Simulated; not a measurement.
# Te2Rb4O6, PBE: a self-consistent calculation at fixed positions

Program: an electronic-structure code (development build), plane waves with its own PAW datasets. The cell is strained, with displaced atoms. It was generated, and needn't be a real material.

## Input

Lengths are in Å, energies in eV and positions fractional. Keys for the starting density, mixing and convergence are left out.

```yaml
crystal:
  lattice:
    - [0.00591, 6.377355, 0.001921]
    - [5.544332, -3.183552, -0.001698]
    - [0.000983, -0.002221, -7.413383]
  atoms:
    - { symbol: Te, position: [0.360548, 0.679119, 0.651616] }
    - { symbol: Te, position: [0.655548, 0.3118, 0.348078] }
    - { symbol: Rb, position: [0.687725, 0.343921, 0.873437] }
    - { symbol: Rb, position: [0.34934, 0.67891, 0.115033] }
    - { symbol: O, position: [0.762563, 0.524459, 0.55311] }
    - { symbol: O, position: [0.253538, 0.48194, 0.447751] }
    - { symbol: Rb, position: [0.995704, 0.009752, 0.502463] }
    - { symbol: Rb, position: [0.00457, 0.987727, 0.986848] }
    - { symbol: O, position: [0.187001, 0.807658, 0.760045] }
    - { symbol: O, position: [0.3751, 0.169397, 0.222046] }
    - { symbol: O, position: [0.835156, 0.179929, 0.209543] }
    - { symbol: O, position: [0.621379, 0.813935, 0.76337] }
kpoints:
  mp_grid: { grid: [3, 3, 3], shift: [0.5, 0.5, 0.5] }
magnetization:
  spin_polarized: false
scf:
  occupations: { method: fermi_dirac }
  lower_state_search: "off"
hamiltonian:
  pseudopotentials: { kind: paw }
  xc: pbe
basis:
  ecutwfc: 420
```

## Result

- Free energy: -30428.6433 eV per cell, -2535.7203 eV per atom (its zero depends on the PAW datasets)
- Energy extrapolated to zero smearing: -30428.5120 eV per cell
- Valence electrons: 104
- k-points at the start of the run: 14
- Spin: not polarised

Electrons near each atom are the smooth valence density's integral over a sphere (radii in Å: Te 1.40, Rb 1.40, O 0.95). The spheres may overlap, only waves up to 11 Å⁻¹ are summed, and the values aren't ionic charges.

| Atom | Electrons |
|---|---|
| Te 1 | 15.47 |
| Te 2 | 14.71 |
| Rb 3 | 7.49 |
| Rb 4 | 7.48 |
| O 5 | 5.62 |
| O 6 | 5.64 |
| Rb 7 | 7.52 |
| Rb 8 | 7.53 |
| O 9 | 5.69 |
| O 10 | 5.72 |
| O 11 | 5.59 |
| O 12 | 5.90 |

Long-wave Fourier components of the smooth valence density, as its integral over the cell times exp(-iG·r), in electrons:

| h k l | d, Å | Re | Im |
|---|---|---|---|
| 0 0 1 | 7.413 | -13.2 | 1.35 |
| 0 1 0 | 5.547 | -5.50 | 0.81 |
| 1 0 0 | 5.533 | -11.2 | 1.11 |
| 1 -1 0 | 5.525 | -8.76 | 1.80 |
| 0 1 1 | 4.442 | -17.9 | -1.41 |
| 0 1 -1 | 4.441 | 43.4 | 1.49 |
| 1 0 -1 | 4.435 | -3.43 | -0.02 |
| 1 0 1 | 4.434 | 10.3 | -0.04 |
| 1 -1 -1 | 4.431 | 8.71 | -1.60 |
| 1 -1 1 | 4.428 | -7.92 | 0.10 |
| 0 0 2 | 3.707 | -7.47 | -2.04 |
| 1 1 0 | 3.202 | 35.9 | -2.69 |
| 1 -2 0 | 3.197 | 35.3 | -1.59 |
| 2 -1 0 | 3.189 | 29.0 | -2.92 |

This state isn't known to be the ground state.
